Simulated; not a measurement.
# IRh2Sb2, PBEsol: a self-consistent calculation at fixed positions

Program: an electronic-structure code (development build), plane waves with its own PAW datasets. The cell is a known structure type with other elements put in, at an estimated volume. It was generated, and needn't be a real material.

## Input

Lengths are in Å, energies in eV and positions fractional. Keys for the starting density, mixing and convergence are left out.

```yaml
crystal:
  lattice:
    - [0.0, 4.1833444, 0.0]
    - [4.1833444, 0.0, 0.0]
    - [2.0916722, 2.0916722, -6.9934233]
  atoms:
    - { symbol: I, position: [0.0, 0.0, 0.0] }
    - { symbol: Rh, position: [0.75, 0.25, 0.5] }
    - { symbol: Rh, position: [0.25, 0.75, 0.5] }
    - { symbol: Sb, position: [0.36, 0.36, 0.28] }
    - { symbol: Sb, position: [0.64, 0.64, 0.72] }
kpoints:
  mp_grid: { grid: [5, 5, 3], shift: [0.0, 0.0, 0.0] }
magnetization:
  spin_polarized: false
scf:
  occupations: { method: fermi_dirac }
  lower_state_search: "off"
hamiltonian:
  pseudopotentials: { kind: paw }
  xc: pbesol
basis:
  ecutwfc: 420
```

## Result

- Free energy: -32926.5743 eV per cell, -6585.3149 eV per atom (its zero depends on the PAW datasets)
- Energy extrapolated to zero smearing: -32926.5210 eV per cell
- Valence electrons: 81
- k-points at the start of the run: 24
- Spin: not polarised

Electrons near each atom are the smooth valence density's integral over a sphere (radii in Å: I 1.40, Rh 1.40, Sb 1.40). The spheres may overlap, only waves up to 11 Å⁻¹ are summed, and the values aren't ionic charges.

| Atom | Electrons |
|---|---|
| I 1 | 15.00 |
| Rh 2 | 16.35 |
| Rh 3 | 16.35 |
| Sb 4 | 13.20 |
| Sb 5 | 13.20 |

Long-wave Fourier components of the smooth valence density, as its integral over the cell times exp(-iG·r), in electrons:

| h k l | d, Å | Re | Im |
|---|---|---|---|
| 0 0 1 | 6.993 | -20.7 | 0.00 |
| 0 1 0 | 4.008 | -1.30 | 0.00 |
| 0 1 1 | 4.008 | -1.30 | 0.00 |
| 1 0 0 | 4.008 | -1.30 | 0.00 |
| 1 0 1 | 4.008 | -1.30 | 0.00 |
| 0 0 2 | 3.497 | 17.0 | 0.00 |
| 0 1 2 | 3.114 | 26.3 | 0.00 |
| 0 1 -1 | 3.114 | 26.3 | 0.00 |
| 1 0 2 | 3.114 | 26.3 | 0.00 |
| 1 0 -1 | 3.114 | 26.3 | 0.00 |
| 1 1 1 | 2.958 | 6.34 | 0.00 |
| 1 -1 0 | 2.958 | 6.33 | 0.00 |
| 1 1 0 | 2.724 | 25.8 | 0.00 |
| 1 1 2 | 2.724 | 25.8 | 0.00 |

This state isn't known to be the ground state.
